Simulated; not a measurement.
# Ce2N2Os2, r2SCAN +U with spin-orbit coupling: a self-consistent calculation at fixed positions

Program: an electronic-structure code (development build), plane waves with its own PAW datasets. The cell is a known structure type with other elements put in, at an estimated volume. It was generated, and needn't be a real material.

## Input

Lengths are in Å, energies in eV and positions fractional. Keys for the starting density, mixing and convergence are left out.

```yaml
crystal:
  lattice:
    - [3.97368, 0.0, 0.0]
    - [0.0, 3.97368, 0.0]
    - [0.0, 0.0, 6.633628]
  atoms:
    - { symbol: Ce, position: [0.25, 0.25, 0.679] }
    - { symbol: Ce, position: [0.75, 0.75, 0.321] }
    - { symbol: "N", position: [0.25, 0.25, 0.175] }
    - { symbol: "N", position: [0.75, 0.75, 0.825] }
    - { symbol: Os, position: [0.75, 0.25, 0.0] }
    - { symbol: Os, position: [0.25, 0.75, 0.0] }
kpoints:
  mp_grid: { grid: [5, 5, 3], shift: [0.5, 0.5, 0.5] }
magnetization:
  noncollinear: true
  spin_orbit: true
scf:
  occupations: { method: fermi_dirac }
hamiltonian:
  pseudopotentials: { kind: paw_fr }
  xc: r2scan
  hubbard:
    projectors: all-electron-ortho-atomic
    sites: [{ species: Os, l: d, u_eff: 6.93 }]
basis:
  ecutwfc: 500
```

## Result

- Free energy: -36648.9518 eV per cell, -6108.1586 eV per atom (its zero depends on the PAW datasets)
- Energy extrapolated to zero smearing: -36648.7914 eV per cell
- Valence electrons: 66
- k-points at the start of the run: 12
- Spin: spinor wavefunctions, with every site's spin moment under 0.01 μB

Electrons near each atom are the smooth valence density's integral over a sphere (radii in Å: Ce 1.40, N 1.02, Os 1.40). The spheres may overlap, only waves up to 11 Å⁻¹ are summed, and the values aren't ionic charges.

| Atom | Electrons |
|---|---|
| Ce 1 | 9.45 |
| Ce 2 | 9.45 |
| N 3 | 4.62 |
| N 4 | 4.62 |
| Os 5 | 15.12 |
| Os 6 | 15.12 |

Eigenvalues of the Hubbard occupation matrices (spin and orbital together):

- Os 5 5d: 0.44 0.44 0.66 0.66 0.71 0.71 0.82 0.82 0.85 0.85
- Os 6 5d: 0.44 0.44 0.66 0.66 0.71 0.71 0.82 0.82 0.85 0.85

Long-wave Fourier components of the smooth valence density, as its integral over the cell times exp(-iG·r), in electrons:

| h k l | d, Å | Re | Im |
|---|---|---|---|
| 0 0 1 | 6.634 | 24.3 | 0.00 |
| 0 1 1 | 3.409 | 3.54 | 0.00 |
| 0 1 -1 | 3.409 | -3.54 | 0.00 |
| 1 0 1 | 3.409 | 3.54 | 0.00 |
| 1 0 -1 | 3.409 | -3.54 | 0.00 |
| 0 0 2 | 3.317 | 8.81 | 0.00 |
| 1 1 0 | 2.810 | 2.85 | 0.00 |
| 1 -1 0 | 2.810 | -2.85 | 0.00 |
| 1 1 1 | 2.587 | 15.9 | 0.00 |
| 1 1 -1 | 2.587 | 15.9 | 0.00 |
| 1 -1 1 | 2.587 | -15.9 | 0.00 |
| 1 -1 -1 | 2.587 | -15.9 | 0.00 |
| 0 1 2 | 2.546 | -9.40 | 0.00 |
| 0 1 -2 | 2.546 | 9.40 | 0.00 |

A later search on this cell and these settings reached a lower state, so the state above isn't the ground state. An open f shell has many self-consistent states, and a run often ends in a higher one.
